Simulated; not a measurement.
# Cd2F4, r2SCAN: a self-consistent calculation at fixed positions

Program: an electronic-structure code (development build), plane waves with its own PAW datasets. The cell is a known structure type with other elements put in, then strained and with its atoms displaced. It was generated, and needn't be a real material.

## Input

Lengths are in Å, energies in eV and positions fractional. Keys for the starting density, mixing and convergence are left out.

```yaml
crystal:
  lattice:
    - [5.085285, -0.015811, -0.010362]
    - [-0.015811, 5.05844, -0.008713]
    - [-0.006903, -0.005805, 3.37285]
  atoms:
    - { symbol: Cd, position: [0.006508, 0.99593, 0.028506] }
    - { symbol: Cd, position: [0.505595, 0.476122, 0.498492] }
    - { symbol: F, position: [0.307371, 0.299974, 0.04059] }
    - { symbol: F, position: [0.197182, 0.81508, 0.526215] }
    - { symbol: F, position: [0.709839, 0.700076, 0.987469] }
    - { symbol: F, position: [0.7895, 0.187909, 0.490595] }
kpoints:
  mp_grid: { grid: [4, 4, 5], shift: [0.5, 0.5, 0.0] }
magnetization:
  spin_polarized: false
scf:
  occupations: { method: cold, width: 0.0296 }
  lower_state_search: "off"
hamiltonian:
  pseudopotentials: { kind: paw }
  xc: r2scan
basis:
  ecutwfc: 500
```

## Result

- Free energy: -19778.0539 eV per cell, -3296.3423 eV per atom (its zero depends on the PAW datasets)
- Energy extrapolated to zero smearing: -19778.0539 eV per cell
- Valence electrons: 68
- k-points at the start of the run: 40
- Spin: not polarised

Electrons near each atom are the smooth valence density's integral over a sphere (radii in Å: Cd 1.40, F 0.96). The spheres may overlap, only waves up to 11 Å⁻¹ are summed, and the values aren't ionic charges.

| Atom | Electrons |
|---|---|
| Cd 1 | 18.78 |
| Cd 2 | 18.76 |
| F 3 | 6.77 |
| F 4 | 6.75 |
| F 5 | 6.74 |
| F 6 | 6.77 |

Long-wave Fourier components of the smooth valence density, as its integral over the cell times exp(-iG·r), in electrons:

| h k l | d, Å | Re | Im |
|---|---|---|---|
| 1 0 0 | 5.085 | -0.20 | 0.29 |
| 0 1 0 | 5.058 | 1.25 | -2.10 |
| 1 -1 0 | 3.598 | 32.1 | -4.84 |
| 1 1 0 | 3.575 | 31.7 | 2.37 |
| 0 0 1 | 3.373 | -0.35 | -3.10 |
| 1 0 -1 | 2.816 | 20.0 | 0.76 |
| 0 1 -1 | 2.811 | 20.8 | 4.16 |
| 1 0 1 | 2.805 | 18.8 | -2.43 |
| 0 1 1 | 2.802 | 15.3 | 0.83 |
| 2 0 0 | 2.543 | 7.50 | -1.63 |
| 0 2 0 | 2.529 | 8.37 | 4.26 |
| 1 -1 -1 | 2.461 | 16.5 | 4.59 |
| 1 -1 1 | 2.460 | 17.5 | -2.16 |
| 1 1 -1 | 2.460 | -18.5 | -0.46 |

This state isn't known to be the ground state.
